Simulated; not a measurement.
# Pd4Pb8, PBE with spin-orbit coupling: a self-consistent calculation at fixed positions

Program: an electronic-structure code (development build), plane waves with its own PAW datasets. The cell is a known structure type with other elements put in, at an estimated volume. It was generated, and needn't be a real material.

## Input

Lengths are in Å, energies in eV and positions fractional. Keys for the starting density, mixing and convergence are left out.

```yaml
crystal:
  lattice:
    - [6.916552, 0.0, 0.0]
    - [0.0, 6.916552, 0.0]
    - [0.0, 0.0, 6.916552]
  atoms:
    - { symbol: Pd, position: [0.0, 0.0, 0.0] }
    - { symbol: Pd, position: [0.5, 0.0, 0.5] }
    - { symbol: Pd, position: [0.5, 0.5, 0.0] }
    - { symbol: Pd, position: [0.0, 0.5, 0.5] }
    - { symbol: Pb, position: [0.3431, 0.3431, 0.3431] }
    - { symbol: Pb, position: [0.1569, 0.6569, 0.8431] }
    - { symbol: Pb, position: [0.8431, 0.1569, 0.6569] }
    - { symbol: Pb, position: [0.6569, 0.8431, 0.1569] }
    - { symbol: Pb, position: [0.6569, 0.6569, 0.6569] }
    - { symbol: Pb, position: [0.8431, 0.3431, 0.1569] }
    - { symbol: Pb, position: [0.1569, 0.8431, 0.3431] }
    - { symbol: Pb, position: [0.3431, 0.1569, 0.8431] }
kpoints:
  mp_grid: { grid: [3, 3, 3], shift: [0.0, 0.0, 0.0] }
magnetization:
  noncollinear: true
  spin_orbit: true
scf:
  occupations: { method: cold, width: 0.0317 }
hamiltonian:
  pseudopotentials: { kind: paw_fr }
  xc: pbe
basis:
  ecutwfc: 420
```

## Result

- Free energy: -123461.7737 eV per cell, -10288.4811 eV per atom (its zero depends on the PAW datasets)
- Energy extrapolated to zero smearing: -123461.7720 eV per cell
- Valence electrons: 184
- k-points at the start of the run: 4
- Spin: spinor wavefunctions, with every site's spin moment under 0.01 μB

Electrons near each atom are the smooth valence density's integral over a sphere (radii in Å: Pd 1.40, Pb 1.40). The spheres may overlap, only waves up to 11 Å⁻¹ are summed, and the values aren't ionic charges.

| Atom | Electrons |
|---|---|
| Pd 1 | 17.28 |
| Pd 2 | 17.28 |
| Pd 3 | 17.28 |
| Pd 4 | 17.28 |
| Pb 5 | 12.01 |
| Pb 6 | 12.01 |
| Pb 7 | 12.01 |
| Pb 8 | 12.01 |
| Pb 9 | 12.01 |
| Pb 10 | 12.01 |
| Pb 11 | 12.01 |
| Pb 12 | 12.01 |

Long-wave Fourier components of the smooth valence density, as the integral over the cell of the density times exp(-iG·r), in electrons:

| h k l | d, Å | Re | Im |
|---|---|---|---|
| 1 1 1 | 3.993 | 43.1 | 0.00 |
| 1 1 -1 | 3.993 | 43.1 | 0.00 |
| 1 -1 1 | 3.993 | 43.1 | 0.00 |
| 1 -1 -1 | 3.993 | 43.1 | 0.00 |
| 0 0 2 | 3.458 | 25.0 | 0.00 |
| 0 2 0 | 3.458 | 25.0 | 0.00 |
| 2 0 0 | 3.458 | 25.0 | 0.00 |
| 0 2 1 | 3.093 | 47.3 | 0.00 |
| 0 2 -1 | 3.093 | -47.3 | 0.00 |
| 1 0 2 | 3.093 | 47.3 | 0.00 |
| 1 0 -2 | 3.093 | -47.3 | 0.00 |
| 2 1 0 | 3.093 | 47.3 | 0.00 |
| 2 -1 0 | 3.093 | -47.3 | 0.00 |
| 1 1 2 | 2.824 | -23.7 | 0.00 |

This state isn't known to be the ground state.
